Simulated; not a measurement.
# Bi2Ba2S8B2, BLYP: a self-consistent calculation at fixed positions

Program: an electronic-structure code (development build), plane waves with its own PAW datasets. The cell is a crystal's, with a point defect. It was generated, and needn't be a real material.

## Input

Lengths are in Å, energies in eV and positions fractional. Keys for the starting density, mixing and convergence are left out.

```yaml
crystal:
  lattice:
    - [0.019799, 6.246233, -0.027729]
    - [7.380015, -3.099358, -0.009606]
    - [1.52246, 0.037694, -7.285465]
  atoms:
    - { symbol: Bi, position: [0.442217, 0.892797, 0.25874] }
    - { symbol: Bi, position: [0.545257, 0.089062, 0.745766] }
    - { symbol: Ba, position: [0.817057, 0.632062, 0.709421] }
    - { symbol: Ba, position: [0.177385, 0.369399, 0.298497] }
    - { symbol: S, position: [0.352292, 0.677423, 0.553776] }
    - { symbol: S, position: [0.674716, 0.319107, 0.447559] }
    - { symbol: S, position: [0.978877, 0.934038, 0.320375] }
    - { symbol: S, position: [0.036153, 0.07511, 0.683289] }
    - { symbol: S, position: [0.61039, 0.728751, 0.054226] }
    - { symbol: S, position: [0.882001, 0.288132, 0.936643] }
    - { symbol: S, position: [0.384197, 0.279091, 0.938414] }
    - { symbol: B, position: [0.118433, 0.729124, 0.060173] }
    - { symbol: S, position: [0.904433, 0.806885, 0.14978] }
    - { symbol: B, position: [0.083442, 0.214841, 0.847711] }
kpoints:
  mp_grid: { grid: [3, 3, 3], shift: [0.0, 0.5, 0.0] }
magnetization:
  spin_polarized: false
scf:
  occupations: { method: fermi_dirac }
  lower_state_search: "off"
hamiltonian:
  pseudopotentials: { kind: paw }
  xc: blyp
basis:
  ecutwfc: 420
```

## Result

- Free energy: -44357.8176 eV per cell, -3168.4155 eV per atom (its zero depends on the PAW datasets)
- Energy extrapolated to zero smearing: -44357.8075 eV per cell
- Valence electrons: 104
- k-points at the start of the run: 14
- Spin: not polarised

Electrons near each atom are the smooth valence density's integral over a sphere (radii in Å: Bi 1.40, Ba 1.40, S 1.32, B 1.15). The spheres may overlap, only waves up to 11 Å⁻¹ are summed, and the values aren't ionic charges.

| Atom | Electrons |
|---|---|
| Bi 1 | 12.86 |
| Bi 2 | 12.71 |
| Ba 3 | 7.36 |
| Ba 4 | 7.35 |
| S 5 | 5.34 |
| S 6 | 5.31 |
| S 7 | 5.98 |
| S 8 | 5.58 |
| S 9 | 5.70 |
| S 10 | 5.60 |
| S 11 | 5.46 |
| B 12 | 2.65 |
| S 13 | 6.61 |
| B 14 | 3.39 |

Long-wave Fourier components of the smooth valence density, as the integral over the cell of the density times exp(-iG·r), in electrons:

| h k l | d, Å | Re | Im |
|---|---|---|---|
| 0 0 1 | 7.280 | 1.72 | -0.49 |
| 0 1 0 | 7.229 | 14.4 | 0.77 |
| 0 1 1 | 5.763 | 17.1 | -1.24 |
| 1 0 0 | 5.743 | -8.68 | 2.04 |
| 1 -1 0 | 5.725 | -7.11 | 1.27 |
| 1 0 1 | 4.722 | -8.97 | 0.69 |
| 1 -1 -1 | 4.671 | -5.45 | 1.37 |
| 0 1 -1 | 4.668 | -14.6 | 0.09 |
| 1 -1 1 | 4.346 | 13.7 | -1.62 |
| 1 0 -1 | 4.322 | 11.7 | 3.08 |
| 1 1 0 | 3.824 | -9.77 | -2.02 |
| 1 -2 0 | 3.807 | -8.60 | -3.27 |
| 1 1 1 | 3.651 | -12.6 | -0.87 |
| 0 0 2 | 3.640 | -18.1 | 0.94 |

This state isn't known to be the ground state.
